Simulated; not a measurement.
# Dy2S4Cu2, PBE: a self-consistent calculation at fixed positions

Program: an electronic-structure code (development build), plane waves with its own PAW datasets. The cell is a known structure type with other elements put in, at an estimated volume. It was generated, and needn't be a real material.

## Input

Lengths are in Å, energies in eV and positions fractional. Keys for the starting density, mixing and convergence are left out.

```yaml
crystal:
  lattice:
    - [3.89932, 0.0, 0.0]
    - [0.0, 3.89932, 0.0]
    - [0.0, 0.0, 9.88584]
  atoms:
    - { symbol: Dy, position: [0.25, 0.25, 0.23753] }
    - { symbol: Dy, position: [0.75, 0.75, 0.76247] }
    - { symbol: S, position: [0.75, 0.25, 0.0] }
    - { symbol: S, position: [0.25, 0.75, 0.0] }
    - { symbol: S, position: [0.75, 0.75, 0.33898] }
    - { symbol: S, position: [0.25, 0.25, 0.66102] }
    - { symbol: Cu, position: [0.75, 0.25, 0.5] }
    - { symbol: Cu, position: [0.25, 0.75, 0.5] }
kpoints:
  mp_grid: { grid: [5, 5, 2], shift: [0.5, 0.5, 0.0] }
magnetization:
  spin_polarized: false
scf:
  occupations: { method: fermi_dirac }
  lower_state_search: "off"
hamiltonian:
  pseudopotentials: { kind: paw }
  xc: pbe
basis:
  ecutwfc: 420
```

## Result

- Free energy: -38069.8325 eV per cell, -4758.7291 eV per atom (its zero depends on the PAW datasets)
- Energy extrapolated to zero smearing: -38069.0464 eV per cell
- Valence electrons: 102
- k-points at the start of the run: 12
- Spin: not polarised

Electrons near each atom are the smooth valence density's integral over a sphere (radii in Å: Dy 1.40, S 1.32, Cu 1.40). The spheres may overlap, only waves up to 11 Å⁻¹ are summed, and the values aren't ionic charges.

| Atom | Electrons |
|---|---|
| Dy 1 | 17.87 |
| Dy 2 | 17.87 |
| S 3 | 5.15 |
| S 4 | 5.15 |
| S 5 | 5.41 |
| S 6 | 5.41 |
| Cu 7 | 18.50 |
| Cu 8 | 18.50 |

Long-wave Fourier components of the smooth valence density, as its integral over the cell times exp(-iG·r), in electrons:

| h k l | d, Å | Re | Im |
|---|---|---|---|
| 0 0 1 | 9.886 | -28.6 | 0.00 |
| 0 0 2 | 4.943 | 6.75 | 0.00 |
| 0 1 1 | 3.627 | -22.7 | 0.00 |
| 0 1 -1 | 3.627 | 22.7 | 0.00 |
| 1 0 1 | 3.627 | -22.7 | 0.00 |
| 1 0 -1 | 3.627 | 22.7 | 0.00 |
| 0 0 3 | 3.295 | -24.5 | 0.00 |
| 0 1 2 | 3.061 | -8.83 | 0.00 |
| 0 1 -2 | 3.061 | 8.83 | 0.00 |
| 1 0 2 | 3.061 | -8.83 | 0.00 |
| 1 0 -2 | 3.061 | 8.83 | 0.00 |
| 1 1 0 | 2.757 | 4.06 | 0.00 |
| 1 -1 0 | 2.757 | -4.06 | 0.00 |
| 1 1 1 | 2.656 | -23.0 | 0.00 |

This state isn't known to be the ground state.
